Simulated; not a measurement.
# Rh, PBE: a self-consistent calculation at fixed positions

Program: an electronic-structure code (development build), plane waves with its own PAW datasets. The system is an isolated atom, molecule or cluster in a periodic box.

## Input

Lengths are in Å, energies in eV and positions fractional. Keys for the starting density, mixing and convergence are left out.

```yaml
crystal:
  lattice:
    - [6.833678, 0.0, 0.0]
    - [0.0, 6.806383, 0.0]
    - [0.0, 0.0, 5.399461]
  atoms:
    - { symbol: Rh, position: [0.192575, 0.449261, 0.624079] }
kpoints:
  mp_grid: { grid: [1, 1, 1], shift: [0.0, 0.0, 0.0] }
magnetization:
  spin_polarized: false
scf:
  occupations: { method: fermi_dirac }
  lower_state_search: "off"
hamiltonian:
  pseudopotentials: { kind: paw }
  xc: pbe
basis:
  ecutwfc: 420
```

## Result

- Free energy: -6397.0533 eV per cell, -6397.0533 eV per atom (its zero depends on the PAW datasets)
- Energy extrapolated to zero smearing: -6396.8140 eV per cell
- Valence electrons: 17
- k-points at the start of the run: 1
- Spin: not polarised

Electrons near each atom are the smooth valence density's integral over a sphere (radii in Å: Rh 1.40). The spheres may overlap, only waves up to 11 Å⁻¹ are summed, and the values aren't ionic charges.

| Atom | Electrons |
|---|---|
| Rh 1 | 15.72 |

Long-wave Fourier components of the smooth valence density, as its integral over the cell times exp(-iG·r), in electrons:

| h k l | d, Å | Re | Im |
|---|---|---|---|
| 1 0 0 | 6.834 | 5.43 | -14.4 |
| 0 1 0 | 6.806 | -14.6 | -4.82 |
| 0 0 1 | 5.399 | -10.3 | 10.2 |
| 1 1 0 | 4.822 | -8.83 | 10.9 |
| 1 -1 0 | 4.822 | -0.59 | 14.0 |
| 1 0 1 | 4.237 | 5.40 | 12.1 |
| 1 0 -1 | 4.237 | -12.1 | 5.54 |
| 0 1 1 | 4.230 | 11.9 | -5.90 |
| 0 1 -1 | 4.230 | 6.03 | 11.8 |
| 1 1 1 | 3.597 | -1.22 | -12.2 |
| 1 1 -1 | 3.597 | 12.1 | -1.36 |
| 1 -1 1 | 3.597 | -8.22 | -9.05 |
| 1 -1 -1 | 3.597 | 8.95 | -8.32 |
| 2 0 0 | 3.417 | -8.96 | -7.88 |

This state isn't known to be the ground state.
